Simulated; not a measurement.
# COF2H2, a composed functional: a self-consistent calculation at fixed positions

Program: an electronic-structure code (development build), plane waves with its own PAW datasets. The system is an isolated atom, molecule or cluster in a periodic box.

## Input

Lengths are in Å, energies in eV and positions fractional. Keys for the starting density, mixing and convergence are left out.

```yaml
crystal:
  lattice:
    - [13.727357, 0.0, 0.0]
    - [0.0, 13.642873, 0.0]
    - [0.0, 0.0, 14.537859]
  atoms:
    - { symbol: C, position: [0.512049363, 0.488724676, 0.528090888] }
    - { symbol: O, position: [0.477943245, 0.564755867, 0.468026593] }
    - { symbol: F, position: [0.567434526, 0.520129529, 0.591550543] }
    - { symbol: H, position: [0.4505429, 0.449145934, 0.551452281] }
    - { symbol: H, position: [0.550355628, 0.435244133, 0.485600499] }
    - { symbol: F, position: [0.432565474, 0.526566742, 0.408449457] }
kpoints:
  mp_grid: { grid: [1, 1, 1], shift: [0, 0, 0] }
magnetization:
  spin_polarized: false
scf:
  occupations: { method: fermi_dirac }
hamiltonian:
  pseudopotentials: { kind: paw }
  xc: { preset: r2scan0, exx: 0.184 }
basis:
  ecutwfc: 500
```

## Result

- Free energy: -2463.7264 eV per cell, -410.6211 eV per atom (its zero depends on the PAW datasets)
- Valence electrons: 26
- k-points at the start of the run: 1
- Spin: not polarised

Electrons near each atom are the smooth valence density's integral over a sphere (radii in Å: C 1.06, O 0.95, F 0.96, H 0.66). The spheres may overlap, only waves up to 11 Å⁻¹ are summed, and the values aren't ionic charges.

| Atom | Electrons |
|---|---|
| C 1 | 5.47 |
| O 2 | 6.45 |
| F 3 | 6.97 |
| H 4 | 0.95 |
| H 5 | 0.91 |
| F 6 | 7.24 |

Long-wave Fourier components of the smooth valence density, as its integral over the cell times exp(-iG·r), in electrons:

| h k l | d, Å | Re | Im |
|---|---|---|---|
| 0 0 1 | 14.538 | -23.1 | -0.29 |
| 1 0 0 | 13.727 | -24.2 | -0.50 |
| 0 1 0 | 13.643 | -24.8 | 3.52 |
| 1 0 1 | 9.981 | 18.3 | 0.78 |
| 1 0 -1 | 9.981 | 24.7 | 0.18 |
| 0 1 1 | 9.948 | 22.7 | -2.93 |
| 0 1 -1 | 9.948 | 21.2 | -3.31 |
| 1 1 0 | 9.677 | 23.5 | -2.87 |
| 1 -1 0 | 9.677 | 22.5 | 3.72 |
| 1 1 1 | 8.055 | -18.5 | 1.79 |
| 1 1 -1 | 8.055 | -23.3 | 3.26 |
| 1 -1 1 | 8.055 | -16.2 | -3.00 |
| 1 -1 -1 | 8.055 | -23.8 | -3.68 |
| 0 0 2 | 7.269 | 15.6 | 0.61 |

This state isn't known to be the ground state.
